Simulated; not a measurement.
# Pd2Ge2Th, PBE0: a self-consistent calculation at fixed positions

Program: an electronic-structure code (development build), plane waves with its own PAW datasets. The cell is a known structure type with other elements put in, at an estimated volume. It was generated, and needn't be a real material.

## Input

Lengths are in Å, energies in eV and positions fractional. Keys for the starting density, mixing and convergence are left out.

```yaml
crystal:
  lattice:
    - [0.0, 4.246525, 0.0]
    - [4.246525, 0.0, 0.0]
    - [2.123262, 2.123262, -5.030514]
  atoms:
    - { symbol: Pd, position: [0.75, 0.25, 0.5] }
    - { symbol: Pd, position: [0.25, 0.75, 0.5] }
    - { symbol: Ge, position: [0.375, 0.375, 0.25] }
    - { symbol: Ge, position: [0.625, 0.625, 0.75] }
    - { symbol: Th, position: [0.0, 0.0, 0.0] }
kpoints:
  mp_grid: { grid: [3, 3, 2], shift: [0, 0, 0] }
magnetization:
  spin_polarized: false
scf:
  occupations: { method: fermi_dirac, width: 0.129 }
hamiltonian:
  pseudopotentials: { kind: paw }
  xc: pbe0
basis:
  ecutwfc: 420
```

## Result

The hybrid ran on the mesh above. Its free energy and density were then corrected to a 5×5×4 mesh, by adding the change that a PBE run showed between the two meshes.

- Free energy: -35778.3471 eV per cell, -7155.6694 eV per atom (its zero depends on the PAW datasets)
- Valence electrons: 76
- k-points at the start of the run: 8
- Spin: not polarised

Electrons near each atom are the smooth valence density's integral over a sphere (radii in Å: Pd 1.40, Ge 1.40, Th 1.40). The spheres may overlap, only waves up to 11 Å⁻¹ are summed, and the values aren't ionic charges.

| Atom | Electrons |
|---|---|
| Pd 1 | 17.69 |
| Pd 2 | 17.69 |
| Ge 3 | 13.37 |
| Ge 4 | 13.37 |
| Th 5 | 8.42 |

Long-wave Fourier components of the smooth valence density, as its integral over the cell times exp(-iG·r), in electrons:

| h k l | d, Å | Re | Im |
|---|---|---|---|
| 0 0 1 | 5.030 | -22.9 | 0.00 |
| 0 1 0 | 3.912 | -9.78 | 0.00 |
| 0 1 1 | 3.912 | -9.79 | 0.00 |
| 1 0 1 | 3.912 | -9.79 | 0.00 |
| 1 0 0 | 3.912 | -9.78 | 0.00 |
| 1 1 1 | 3.003 | -0.42 | 0.00 |
| 1 -1 0 | 3.003 | -0.43 | 0.00 |
| 0 1 2 | 2.632 | 15.3 | 0.00 |
| 0 1 -1 | 2.632 | 15.3 | 0.00 |
| 1 0 2 | 2.632 | 15.3 | 0.00 |
| 1 0 -1 | 2.632 | 15.3 | 0.00 |
| 1 1 0 | 2.578 | 23.0 | 0.00 |
| 1 1 2 | 2.578 | 22.9 | 0.00 |
| 1 -1 1 | 2.578 | 22.9 | 0.00 |

This state isn't known to be the ground state.
